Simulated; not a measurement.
# SeNd, PBE: a self-consistent calculation at fixed positions

Program: an electronic-structure code (development build), plane waves with its own PAW datasets. The cell is strained, with displaced atoms. It was generated, and needn't be a real material.

## Input

Lengths are in Å, energies in eV and positions fractional. Keys for the starting density, mixing and convergence are left out.

```yaml
crystal:
  lattice:
    - [-0.000442, 2.965533, 2.967731]
    - [2.967572, 0.000115, 2.967174]
    - [2.966874, 2.964279, 0.000813]
  atoms:
    - { symbol: Se, position: [0.503585, 0.50076, 0.497992] }
    - { symbol: Nd, position: [0.012262, 0.004211, 0.983086] }
kpoints:
  mp_grid: { grid: [5, 5, 5], shift: [0.0, 0.0, 0.0] }
magnetization:
  spin_polarized: false
scf:
  occupations: { method: fermi_dirac }
  lower_state_search: "off"
hamiltonian:
  pseudopotentials: { kind: paw }
  xc: pbe
basis:
  ecutwfc: 420
```

## Result

- Free energy: -12802.4007 eV per cell, -6401.2003 eV per atom (its zero depends on the PAW datasets)
- Energy extrapolated to zero smearing: -12802.0998 eV per cell
- Valence electrons: 30
- k-points at the start of the run: 63
- Spin: not polarised

Electrons near each atom are the smooth valence density's integral over a sphere (radii in Å: Se 1.40, Nd 1.40). The spheres may overlap, only waves up to 11 Å⁻¹ are summed, and the values aren't ionic charges.

| Atom | Electrons |
|---|---|
| Se 1 | 15.22 |
| Nd 2 | 11.53 |

Long-wave Fourier components of the smooth valence density, as the integral over the cell of the density times exp(-iG·r), in electrons:

| h k l | d, Å | Re | Im |
|---|---|---|---|
| 1 0 0 | 3.426 | -4.21 | -0.33 |
| 1 1 1 | 3.425 | -4.19 | 0.20 |
| 0 1 0 | 3.425 | -4.20 | -0.15 |
| 0 0 1 | 3.424 | -4.24 | 0.67 |
| 0 1 1 | 2.967 | 17.3 | 0.60 |
| 1 1 0 | 2.967 | 17.2 | -0.96 |
| 1 0 1 | 2.965 | 17.3 | 0.08 |
| 1 2 1 | 2.098 | 11.7 | -0.24 |
| 1 0 -1 | 2.098 | 11.7 | -0.94 |
| 1 -1 0 | 2.098 | 11.7 | -0.33 |
| 2 1 1 | 2.098 | 11.7 | -0.57 |
| 1 1 2 | 2.097 | 11.7 | 0.37 |
| 0 1 -1 | 2.097 | 11.7 | -0.61 |
| 1 -1 -1 | 1.790 | -4.57 | -0.16 |

This state isn't known to be the ground state. Spin polarisation was switched off, and a magnetic state may lie much lower.
